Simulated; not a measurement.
# In2Dy2Ag4, PBE: a self-consistent calculation at fixed positions

Program: an electronic-structure code (development build), plane waves with its own PAW datasets. The cell is a known structure type with other elements put in, at an estimated volume. It was generated, and needn't be a real material.

## Input

Lengths are in Å, energies in eV and positions fractional. Keys for the starting density, mixing and convergence are left out.

```yaml
crystal:
  lattice:
    - [3.47518619, 3.47518619, 6.95037238]
    - [-3.47518619, 3.47518619, 0.0]
    - [3.47518619, 3.47518619, 0.0]
  atoms:
    - { symbol: In, position: [0.0, 0.0, 0.0], spin: 0.0 }
    - { symbol: In, position: [0.5, 0.5, 0.0], spin: 0.0 }
    - { symbol: Dy, position: [0.0, 0.5, 0.5], spin: 5.0 }
    - { symbol: Dy, position: [0.5, 0.0, 0.5], spin: 5.0 }
    - { symbol: Ag, position: [0.25, 0.0, 0.25], spin: 0.0 }
    - { symbol: Ag, position: [0.75, 0.5, 0.25], spin: 0.0 }
    - { symbol: Ag, position: [0.25, 0.5, 0.75], spin: 0.0 }
    - { symbol: Ag, position: [0.75, 0.0, 0.75], spin: 0.0 }
kpoints:
  mp_grid: { grid: [3, 4, 5], shift: [0.0, 0.0, 0.5] }
magnetization:
  spin_polarized: true
scf:
  occupations: { method: fermi_dirac }
hamiltonian:
  pseudopotentials: { kind: paw }
  xc: pbe
basis:
  ecutwfc: 420
```

## Result

- Free energy: -62771.4677 eV per cell, -7846.4335 eV per atom (its zero depends on the PAW datasets)
- Energy extrapolated to zero smearing: -62771.2682 eV per cell
- Valence electrons: 142
- k-points at the start of the run: 31 (the crystal's symmetry wasn't imposed)
- Spin: collinear
- Total spin moment of the cell: about 9.5 μB

Electrons near each atom are the smooth valence density's integral over a sphere (radii in Å: In 1.40, Dy 1.40, Ag 1.40). The spheres may overlap, only waves up to 11 Å⁻¹ are summed, and the values aren't ionic charges. The spin moments are the program's own, from other spheres that don't overlap.

| Atom | Electrons | Spin moment, μB |
|---|---|---|
| In 1 | 11.49 | 0.00 |
| In 2 | 11.49 | 0.00 |
| Dy 3 | 17.85 | 4.66 |
| Dy 4 | 17.85 | 4.66 |
| Ag 5 | 18.12 | 0.00 |
| Ag 6 | 18.12 | 0.00 |
| Ag 7 | 18.12 | 0.00 |
| Ag 8 | 18.12 | 0.00 |

Long-wave Fourier components of the smooth valence density, as its integral over the cell times exp(-iG·r), in electrons:

| h k l | d, Å | Re | Im |
|---|---|---|---|
| 0 0 1 | 4.013 | -11.2 | 0.00 |
| 1 1 0 | 4.013 | -11.2 | 0.00 |
| 1 -1 0 | 4.013 | -11.2 | 0.00 |
| 2 0 1 | 4.013 | -11.2 | 0.00 |
| 1 1 1 | 3.475 | -10.9 | 0.00 |
| 1 -1 1 | 3.475 | -10.9 | 0.00 |
| 2 0 0 | 3.475 | -10.9 | 0.00 |
| 0 2 0 | 2.457 | 76.1 | 0.00 |
| 1 1 -1 | 2.457 | 76.1 | 0.00 |
| 1 -1 -1 | 2.457 | 76.1 | 0.00 |
| 2 0 2 | 2.457 | 76.1 | 0.00 |
| 3 1 1 | 2.457 | 76.1 | 0.00 |
| 3 -1 1 | 2.457 | 76.1 | 0.00 |
| 0 2 1 | 2.096 | -8.18 | 0.00 |

This state isn't known to be the ground state. An open f shell has many self-consistent states, and a run often ends in a higher one.
